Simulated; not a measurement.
# Mn2Nb2O6, HSE06: a self-consistent calculation at fixed positions

Program: an electronic-structure code (development build), plane waves with its own PAW datasets. The cell is a known structure type with other elements put in, at an estimated volume. It was generated, and needn't be a real material.

## Input

Lengths are in Å, energies in eV and positions fractional. Keys for the starting density, mixing and convergence are left out.

```yaml
crystal:
  lattice:
    - [5.256996, 0.0, 0.0]
    - [-2.628498, 4.552694, 0.0]
    - [0.0, -3.035126, 4.871616]
  atoms:
    - { symbol: Mn, position: [0.3602, 0.7204, 0.0806] }
    - { symbol: Mn, position: [0.6398, 0.2796, 0.9194] }
    - { symbol: Nb, position: [0.1478, 0.2956, 0.4434] }
    - { symbol: Nb, position: [0.8522, 0.7044, 0.5566] }
    - { symbol: O, position: [0.5626, 0.5144, 0.7278] }
    - { symbol: O, position: [0.2134, 0.776, 0.7278] }
    - { symbol: O, position: [0.9518, 0.1652, 0.7278] }
    - { symbol: O, position: [0.4374, 0.4856, 0.2722] }
    - { symbol: O, position: [0.7866, 0.224, 0.2722] }
    - { symbol: O, position: [0.0482, 0.8348, 0.2722] }
kpoints:
  mp_grid: { grid: [3, 3, 2], shift: [0, 0, 0] }
magnetization:
  spin_polarized: false
scf:
  occupations: { method: fermi_dirac, width: 0.0881 }
hamiltonian:
  pseudopotentials: { kind: paw }
  xc: hse06
basis:
  ecutwfc: 420
```

## Result

The hybrid ran on the mesh above. Its free energy and density were then corrected to a 4×5×4 mesh, by adding the change that a PBE run showed between the two meshes.

- Free energy: -20307.2033 eV per cell, -2030.7203 eV per atom (its zero depends on the PAW datasets)
- Valence electrons: 92
- k-points at the start of the run: 10
- Spin: not polarised

Electrons near each atom are the smooth valence density's integral over a sphere (radii in Å: Mn 1.40, Nb 1.40, O 0.95). The spheres may overlap, only waves up to 11 Å⁻¹ are summed, and the values aren't ionic charges.

| Atom | Electrons |
|---|---|
| Mn 1 | 14.25 |
| Mn 2 | 14.25 |
| Nb 3 | 12.04 |
| Nb 4 | 12.04 |
| O 5 | 5.80 |
| O 6 | 5.80 |
| O 7 | 5.80 |
| O 8 | 5.80 |
| O 9 | 5.80 |
| O 10 | 5.80 |

Long-wave Fourier components of the smooth valence density, as its integral over the cell times exp(-iG·r), in electrons:

| h k l | d, Å | Re | Im |
|---|---|---|---|
| 0 0 1 | 4.872 | -0.13 | 0.00 |
| 0 1 -1 | 4.347 | -2.35 | 0.00 |
| 1 0 0 | 4.347 | -2.35 | 0.00 |
| 1 -1 0 | 4.347 | -2.35 | 0.00 |
| 0 1 0 | 3.864 | -12.3 | 0.00 |
| 1 0 -1 | 3.864 | -12.3 | 0.00 |
| 1 -1 1 | 3.864 | -12.3 | 0.00 |
| 0 1 -2 | 2.849 | -27.2 | 0.00 |
| 1 0 1 | 2.849 | -27.2 | 0.00 |
| 1 -1 -1 | 2.849 | -27.2 | 0.00 |
| 1 1 -1 | 2.628 | 18.9 | 0.00 |
| 1 -2 1 | 2.628 | 18.9 | 0.00 |
| 2 -1 0 | 2.628 | 18.9 | 0.00 |
| 0 1 1 | 2.460 | 3.74 | 0.00 |

This state isn't known to be the ground state.
